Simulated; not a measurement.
# Ag3Ir3Te6, PBE: a self-consistent calculation at fixed positions

Program: an electronic-structure code (development build), plane waves with its own PAW datasets. The cell is a known structure type with other elements put in, at an estimated volume. It was generated, and needn't be a real material.

## Input

Lengths are in Å, energies in eV and positions fractional. Keys for the starting density, mixing and convergence are left out.

```yaml
crystal:
  lattice:
    - [3.826022, 6.626862, 0.0]
    - [-3.826022, 6.626862, 0.0]
    - [0.0, 0.0, 5.728965]
  atoms:
    - { symbol: Ag, position: [0.0, 0.0, 0.0] }
    - { symbol: Ir, position: [0.5, 0.5, 0.5] }
    - { symbol: Ir, position: [0.0, 0.5, 0.5] }
    - { symbol: Ir, position: [0.5, 0.0, 0.5] }
    - { symbol: Te, position: [0.1667, 0.6666, 0.75] }
    - { symbol: Te, position: [0.1667, 0.1667, 0.75] }
    - { symbol: Te, position: [0.6666, 0.1667, 0.75] }
    - { symbol: Te, position: [0.8333, 0.3334, 0.25] }
    - { symbol: Te, position: [0.3334, 0.8333, 0.25] }
    - { symbol: Te, position: [0.8333, 0.8333, 0.25] }
    - { symbol: Ag, position: [0.3333, 0.3334, 0.25] }
    - { symbol: Ag, position: [0.6667, 0.6666, 0.75] }
kpoints:
  mp_grid: { grid: [3, 3, 3], shift: [0.0, 0.0, 0.0] }
magnetization:
  spin_polarized: false
scf:
  occupations: { method: fermi_dirac }
  lower_state_search: "off"
hamiltonian:
  pseudopotentials: { kind: paw }
  xc: pbe
basis:
  ecutwfc: 420
```

## Result

- Free energy: -100453.7705 eV per cell, -8371.1475 eV per atom (its zero depends on the PAW datasets)
- Energy extrapolated to zero smearing: -100453.5907 eV per cell
- Valence electrons: 204
- k-points at the start of the run: 10
- Spin: not polarised

Electrons near each atom are the smooth valence density's integral over a sphere (radii in Å: Ag 1.40, Ir 1.40, Te 1.40). The spheres may overlap, only waves up to 11 Å⁻¹ are summed, and the values aren't ionic charges.

| Atom | Electrons |
|---|---|
| Ag 1 | 18.47 |
| Ir 2 | 16.05 |
| Ir 3 | 16.05 |
| Ir 4 | 16.05 |
| Te 5 | 14.15 |
| Te 6 | 14.15 |
| Te 7 | 14.15 |
| Te 8 | 14.15 |
| Te 9 | 14.15 |
| Te 10 | 14.15 |
| Ag 11 | 18.05 |
| Ag 12 | 18.05 |

Long-wave Fourier components of the smooth valence density, as its integral over the cell times exp(-iG·r), in electrons:

| h k l | d, Å | Re | Im |
|---|---|---|---|
| 0 1 0 | 6.627 | -1.22 | 0.00 |
| 1 0 0 | 6.627 | -1.20 | 0.00 |
| 1 1 0 | 6.627 | -1.20 | 0.00 |
| 0 0 1 | 5.729 | -26.9 | 0.00 |
| 0 1 1 | 4.334 | 22.5 | 0.00 |
| 0 1 -1 | 4.334 | 34.2 | 0.00 |
| 1 0 1 | 4.334 | 22.4 | 0.00 |
| 1 0 -1 | 4.334 | 34.2 | 0.00 |
| 1 1 1 | 4.334 | 34.2 | 0.00 |
| 1 1 -1 | 4.334 | 22.4 | 0.00 |
| 1 -1 0 | 3.826 | 9.20 | 0.00 |
| 1 2 0 | 3.826 | 9.20 | 0.00 |
| 2 1 0 | 3.826 | 9.20 | 0.00 |
| 0 2 0 | 3.313 | 2.36 | 0.00 |

This state isn't known to be the ground state.
